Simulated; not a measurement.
# AgCl3, r2SCAN: a self-consistent calculation at fixed positions

Program: an electronic-structure code (development build), plane waves with its own PAW datasets. The system is an isolated atom, molecule or cluster in a periodic box.

## Input

Lengths are in Å, energies in eV and positions fractional. Keys for the starting density, mixing and convergence are left out.

```yaml
crystal:
  lattice:
    - [11.73786, 0.0, 0.0]
    - [0.0, 10.650664, 0.0]
    - [0.0, 0.0, 11.826702]
  atoms:
    - { symbol: Ag, position: [0.488433697, 0.45983558, 0.539423011] }
    - { symbol: Cl, position: [0.653085716, 0.390361698, 0.655691729] }
    - { symbol: Cl, position: [0.346914284, 0.617673488, 0.6271457] }
    - { symbol: Cl, position: [0.456566473, 0.382326512, 0.344308271] }
kpoints:
  mp_grid: { grid: [1, 1, 1], shift: [0.0, 0.0, 0.0] }
magnetization:
  spin_polarized: false
scf:
  occupations: { method: fermi_dirac }
  lower_state_search: "off"
hamiltonian:
  pseudopotentials: { kind: paw }
  xc: r2scan
basis:
  ecutwfc: 500
```

## Result

- Free energy: -10853.3946 eV per cell, -2713.3486 eV per atom (its zero depends on the PAW datasets)
- Energy extrapolated to zero smearing: -10853.2103 eV per cell
- Valence electrons: 40
- k-points at the start of the run: 1
- Spin: not polarised

Electrons near each atom are the smooth valence density's integral over a sphere (radii in Å: Ag 1.40, Cl 1.28). The spheres may overlap, only waves up to 11 Å⁻¹ are summed, and the values aren't ionic charges.

| Atom | Electrons |
|---|---|
| Ag 1 | 17.75 |
| Cl 2 | 6.01 |
| Cl 3 | 5.99 |
| Cl 4 | 6.02 |

Long-wave Fourier components of the smooth valence density, as its integral over the cell times exp(-iG·r), in electrons:

| h k l | d, Å | Re | Im |
|---|---|---|---|
| 0 0 1 | 11.827 | -29.9 | 9.29 |
| 1 0 0 | 11.738 | -32.3 | -3.14 |
| 0 1 0 | 10.651 | -32.5 | -8.74 |
| 1 0 1 | 8.331 | 23.4 | -1.92 |
| 1 0 -1 | 8.331 | 26.9 | 7.82 |
| 0 1 1 | 7.914 | 22.9 | -1.80 |
| 0 1 -1 | 7.914 | 27.3 | 13.6 |
| 1 1 0 | 7.888 | 32.3 | 10.7 |
| 1 -1 0 | 7.888 | 21.6 | -6.01 |
| 1 1 1 | 6.562 | -21.5 | 2.20 |
| 1 1 -1 | 6.562 | -28.2 | -18.5 |
| 1 -1 1 | 6.562 | -19.2 | 2.30 |
| 1 -1 -1 | 6.562 | -17.6 | 5.02 |
| 0 0 2 | 5.913 | 10.1 | -13.8 |

This state isn't known to be the ground state.
